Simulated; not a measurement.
# SnLiPd2, PBE +U with spin-orbit coupling: a self-consistent calculation at fixed positions

Program: an electronic-structure code (development build), plane waves with its own PAW datasets. The cell matches entry 1538716 of the Crystallography Open Database, at 1.003 times its volume per atom.

## Input

Lengths are in Å, energies in eV and positions fractional. Keys for the starting density, mixing and convergence are left out.

```yaml
crystal:
  lattice:
    - [0.0, 3.13548973, 3.13548973]
    - [3.13548973, 0.0, 3.13548973]
    - [3.13548973, 3.13548973, 0.0]
  atoms:
    - { symbol: Sn, position: [0.0, 0.0, 0.0] }
    - { symbol: Li, position: [0.5, 0.5, 0.5] }
    - { symbol: Pd, position: [0.25, 0.25, 0.25], spin: 1, spin_axis: [0.70711, 0.70711, 0.0] }
    - { symbol: Pd, position: [0.75, 0.75, 0.75], spin: -1, spin_axis: [0.70711, 0.70711, 0.0] }
kpoints:
  mp_grid: { grid: [5, 5, 5], shift: [0.0, 0.0, 0.0] }
magnetization:
  noncollinear: true
  spin_orbit: true
scf:
  occupations: { method: gaussian, width: 0.0175 }
hamiltonian:
  pseudopotentials: { kind: paw_fr }
  xc: pbe
  hubbard:
    projectors: all-electron-ortho-atomic
    sites: [{ species: Pd, l: d, u: 4.48, j: 0.49 }]
basis:
  ecutwfc: 420
```

## Result

- Free energy: -20181.6310 eV per cell, -5045.4078 eV per atom (its zero depends on the PAW datasets)
- Energy extrapolated to zero smearing: -20181.6305 eV per cell
- Valence electrons: 53
- k-points at the start of the run: 45
- Spin: spinor wavefunctions, with every site's spin moment under 0.01 μB

Electrons near each atom are the smooth valence density's integral over a sphere (radii in Å: Sn 1.40, Li 1.40, Pd 1.40). The spheres may overlap, only waves up to 11 Å⁻¹ are summed, and the values aren't ionic charges.

| Atom | Electrons |
|---|---|
| Sn 1 | 12.40 |
| Li 2 | 2.99 |
| Pd 3 | 17.41 |
| Pd 4 | 17.41 |

Eigenvalues of the Hubbard occupation matrices (spin and orbital together):

- Pd 3 4d: 0.95 0.95 0.95 0.95 0.95 0.95 0.97 0.97 0.97 0.97
- Pd 4 4d: 0.95 0.95 0.95 0.95 0.95 0.95 0.97 0.97 0.97 0.97

Long-wave Fourier components of the smooth valence density, as its integral over the cell times exp(-iG·r), in electrons:

| h k l | d, Å | Re | Im |
|---|---|---|---|
| 0 0 1 | 3.621 | 7.28 | 0.00 |
| 0 1 0 | 3.621 | 7.28 | 0.00 |
| 1 0 0 | 3.621 | 7.28 | 0.00 |
| 1 1 1 | 3.621 | 7.28 | 0.00 |
| 0 1 1 | 3.135 | -13.9 | 0.00 |
| 1 0 1 | 3.135 | -13.9 | 0.00 |
| 1 1 0 | 3.135 | -13.9 | 0.00 |
| 0 1 -1 | 2.217 | 24.6 | 0.00 |
| 1 0 -1 | 2.217 | 24.6 | 0.00 |
| 1 1 2 | 2.217 | 24.6 | 0.00 |
| 1 2 1 | 2.217 | 24.6 | 0.00 |
| 1 -1 0 | 2.217 | 24.6 | 0.00 |
| 2 1 1 | 2.217 | 24.6 | 0.00 |
| 0 1 2 | 1.891 | 3.38 | 0.00 |

This state isn't known to be the ground state.
